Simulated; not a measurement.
# Rh6P4Mg, PBE: a self-consistent calculation at fixed positions

Program: an electronic-structure code (development build), plane waves with its own PAW datasets. The cell matches entry 1522253 of the Crystallography Open Database, at 0.992 times its volume per atom.

## Input

Lengths are in Å, energies in eV and positions fractional. Keys for the starting density, mixing and convergence are left out.

```yaml
crystal:
  lattice:
    - [3.504893, 6.070651, 0.0]
    - [-3.504893, 6.070651, 0.0]
    - [0.0, 0.0, 3.509381]
  atoms:
    - { symbol: Rh, position: [0.1925, 0.615, 0.5] }
    - { symbol: Rh, position: [0.615, 0.1925, 0.5] }
    - { symbol: Rh, position: [0.1925, 0.1925, 0.5] }
    - { symbol: Rh, position: [0.5344, 0.9312, 0.0] }
    - { symbol: Rh, position: [0.9312, 0.5344, 0.0] }
    - { symbol: Rh, position: [0.5344, 0.5344, 0.0] }
    - { symbol: P, position: [0.3333, 0.3334, 0.0] }
    - { symbol: Mg, position: [0.0, 0.0, 0.0] }
    - { symbol: P, position: [0.814, 0.372, 0.5] }
    - { symbol: P, position: [0.372, 0.814, 0.5] }
    - { symbol: P, position: [0.814, 0.814, 0.5] }
kpoints:
  mp_grid: { grid: [3, 3, 5], shift: [0.0, 0.0, 0.0] }
magnetization:
  spin_polarized: false
scf:
  occupations: { method: fermi_dirac }
  lower_state_search: "off"
hamiltonian:
  pseudopotentials: { kind: paw }
  xc: pbe
basis:
  ecutwfc: 420
```

## Result

- Free energy: -43372.0982 eV per cell, -3942.9180 eV per atom (its zero depends on the PAW datasets)
- Energy extrapolated to zero smearing: -43372.0193 eV per cell
- Valence electrons: 132
- k-points at the start of the run: 12
- Spin: not polarised

Electrons near each atom are the smooth valence density's integral over a sphere (radii in Å: Rh 1.40, P 1.39, Mg 1.40). The spheres may overlap, only waves up to 11 Å⁻¹ are summed, and the values aren't ionic charges.

| Atom | Electrons |
|---|---|
| Rh 1 | 16.68 |
| Rh 2 | 16.68 |
| Rh 3 | 16.68 |
| Rh 4 | 16.62 |
| Rh 5 | 16.63 |
| Rh 6 | 16.63 |
| P 7 | 5.32 |
| Mg 8 | 8.97 |
| P 9 | 5.18 |
| P 10 | 5.18 |
| P 11 | 5.18 |

Long-wave Fourier components of the smooth valence density, as its integral over the cell times exp(-iG·r), in electrons:

| h k l | d, Å | Re | Im |
|---|---|---|---|
| 0 1 0 | 6.071 | -9.02 | -4.42 |
| 1 0 0 | 6.071 | -9.02 | -4.43 |
| 1 1 0 | 6.071 | -9.02 | 4.43 |
| 0 0 1 | 3.509 | 2.87 | 0.00 |
| 1 2 0 | 3.505 | -8.55 | 0.00 |
| 1 -1 0 | 3.505 | -8.55 | 0.00 |
| 2 1 0 | 3.505 | -8.55 | 0.00 |
| 0 1 1 | 3.038 | -4.89 | 18.7 |
| 0 1 -1 | 3.038 | -4.89 | 18.7 |
| 1 0 1 | 3.038 | -4.89 | 18.7 |
| 1 0 -1 | 3.038 | -4.89 | 18.7 |
| 1 1 1 | 3.038 | -4.89 | -18.7 |
| 1 1 -1 | 3.038 | -4.89 | -18.7 |
| 0 2 0 | 3.035 | 15.4 | -20.1 |

This state isn't known to be the ground state.
